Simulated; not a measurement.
# Eu2Os3B5, PBE: a self-consistent calculation at fixed positions

Program: an electronic-structure code (development build), plane waves with its own PAW datasets. The cell is strained, with displaced atoms. It was generated, and needn't be a real material.

## Input

Lengths are in Å, energies in eV and positions fractional. Keys for the starting density, mixing and convergence are left out.

```yaml
crystal:
  lattice:
    - [-0.231738, 4.035852, -0.013894]
    - [0.780119, -2.072879, 5.246495]
    - [6.69713, -2.395333, 0.034574]
  atoms:
    - { symbol: Eu, position: [0.099965, 0.469824, 0.224794] }
    - { symbol: Eu, position: [0.353139, 0.585503, 0.794453] }
    - { symbol: Os, position: [0.860071, 0.894446, 0.388474] }
    - { symbol: Os, position: [0.572773, 0.132313, 0.587773] }
    - { symbol: B, position: [0.522576, 0.065798, 0.88685] }
    - { symbol: B, position: [0.495667, 0.948152, 0.136241] }
    - { symbol: Os, position: [0.976996, 0.035131, 0.017497] }
    - { symbol: B, position: [0.681493, 0.482649, 0.508936] }
    - { symbol: B, position: [0.361225, 0.912509, 0.324934] }
    - { symbol: B, position: [0.077906, 0.052389, 0.691958] }
kpoints:
  mp_grid: { grid: [5, 4, 3], shift: [0.5, 0.0, 0.0] }
magnetization:
  spin_polarized: false
scf:
  occupations: { method: fermi_dirac }
  lower_state_search: "off"
hamiltonian:
  pseudopotentials: { kind: paw }
  xc: pbe
basis:
  ecutwfc: 420
```

## Result

- Free energy: -52452.3964 eV per cell, -5245.2396 eV per atom (its zero depends on the PAW datasets)
- Energy extrapolated to zero smearing: -52451.5970 eV per cell
- Valence electrons: 97
- k-points at the start of the run: 31
- Spin: not polarised

Electrons near each atom are the smooth valence density's integral over a sphere (radii in Å: Eu 1.40, Os 1.40, B 1.15). The spheres may overlap, only waves up to 11 Å⁻¹ are summed, and the values aren't ionic charges.

| Atom | Electrons |
|---|---|
| Eu 1 | 14.94 |
| Eu 2 | 14.81 |
| Os 3 | 15.62 |
| Os 4 | 15.50 |
| B 5 | 3.86 |
| B 6 | 3.89 |
| Os 7 | 15.49 |
| B 8 | 3.23 |
| B 9 | 3.70 |
| B 10 | 3.11 |

Long-wave Fourier components of the smooth valence density, as its integral over the cell times exp(-iG·r), in electrons:

| h k l | d, Å | Re | Im |
|---|---|---|---|
| 0 0 1 | 6.494 | -3.45 | -3.70 |
| 0 1 0 | 5.237 | 13.1 | -0.09 |
| 0 1 1 | 4.360 | -0.57 | -1.02 |
| 0 1 -1 | 3.842 | -6.77 | 1.80 |
| 1 -1 -1 | 3.765 | 4.98 | 13.3 |
| 1 0 -1 | 3.654 | 7.08 | 10.6 |
| 1 0 0 | 3.541 | 6.20 | -1.24 |
| 1 -1 0 | 3.472 | 1.28 | 18.6 |
| 0 0 2 | 3.247 | -3.43 | 1.13 |
| 1 -1 -2 | 3.078 | 18.3 | -29.6 |
| 0 1 2 | 2.934 | 10.3 | -8.36 |
| 1 0 -2 | 2.917 | 3.01 | 14.3 |
| 1 0 1 | 2.752 | 12.3 | -28.4 |
| 1 -2 -1 | 2.681 | 0.57 | 14.4 |

This state isn't known to be the ground state.
